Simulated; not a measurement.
# Ni2Sb2, PBE +U: a self-consistent calculation at fixed positions

Program: an electronic-structure code (development build), plane waves with its own PAW datasets. The cell is a known structure type with other elements put in, at an estimated volume. It was generated, and needn't be a real material.

## Input

Lengths are in Å, energies in eV and positions fractional. Keys for the starting density, mixing and convergence are left out.

```yaml
crystal:
  lattice:
    - [5.42911451, 2.71455725, 2.71455725]
    - [2.71455725, 5.42911451, 2.71455725]
    - [2.71455725, 2.71455725, 5.42911451]
  atoms:
    - { symbol: Ni, position: [0.0, 0.0, 0.0], spin: 3.0 }
    - { symbol: Ni, position: [0.5, 0.5, 0.5], spin: 3.0 }
    - { symbol: Sb, position: [0.25, 0.25, 0.25] }
    - { symbol: Sb, position: [0.75, 0.75, 0.75] }
kpoints:
  mp_grid: { grid: [6, 6, 6], shift: [0.5, 0.5, 0.5] }
magnetization:
  spin_polarized: true
scf:
  occupations: { method: gaussian, width: 0.0135 }
hamiltonian:
  pseudopotentials: { kind: paw }
  xc: pbe
  hubbard:
    projectors: all-electron-ortho-atomic
    sites: [{ species: Ni, l: d, u_eff: 6.95 }]
basis:
  ecutwfc: 420
```

## Result

- Free energy: -24643.0956 eV per cell, -6160.7739 eV per atom (its zero depends on the PAW datasets)
- Energy extrapolated to zero smearing: -24643.0954 eV per cell
- Valence electrons: 66
- k-points at the start of the run: 108 (the crystal's symmetry wasn't imposed)
- Spin: collinear
- Total spin moment of the cell: about 1.3 μB

Electrons near each atom are the smooth valence density's integral over a sphere (radii in Å: Ni 1.38, Sb 1.40). The spheres may overlap, only waves up to 11 Å⁻¹ are summed, and the values aren't ionic charges. The spin moments are the program's own, from other spheres that don't overlap.

| Atom | Electrons | Spin moment, μB |
|---|---|---|
| Ni 1 | 17.49 | 0.88 |
| Ni 2 | 17.49 | 0.88 |
| Sb 3 | 13.14 | -0.10 |
| Sb 4 | 13.14 | -0.10 |

Long-wave Fourier components of the smooth valence density, as its integral over the cell times exp(-iG·r), in electrons:

| h k l | d, Å | Re | Im |
|---|---|---|---|
| 0 1 1 | 3.135 | 9.48 | 0.00 |
| 1 0 1 | 3.135 | 9.49 | 0.00 |
| 1 1 0 | 3.135 | 9.47 | 0.00 |
| 2 2 2 | 3.135 | 9.49 | 0.00 |
| 1 2 1 | 2.715 | 41.9 | 0.00 |
| 2 1 1 | 2.715 | 42.0 | 0.00 |
| 1 1 2 | 2.715 | 42.1 | 0.00 |
| 0 1 -1 | 1.919 | 31.5 | 0.00 |
| 1 0 -1 | 1.919 | 31.6 | 0.00 |
| 1 -1 0 | 1.919 | 31.3 | 0.00 |
| 2 3 3 | 1.919 | 31.5 | 0.00 |
| 3 3 2 | 1.919 | 31.3 | 0.00 |
| 3 2 3 | 1.919 | 31.6 | 0.00 |
| 0 0 2 | 1.637 | 8.68 | 0.00 |

This state isn't known to be the ground state.
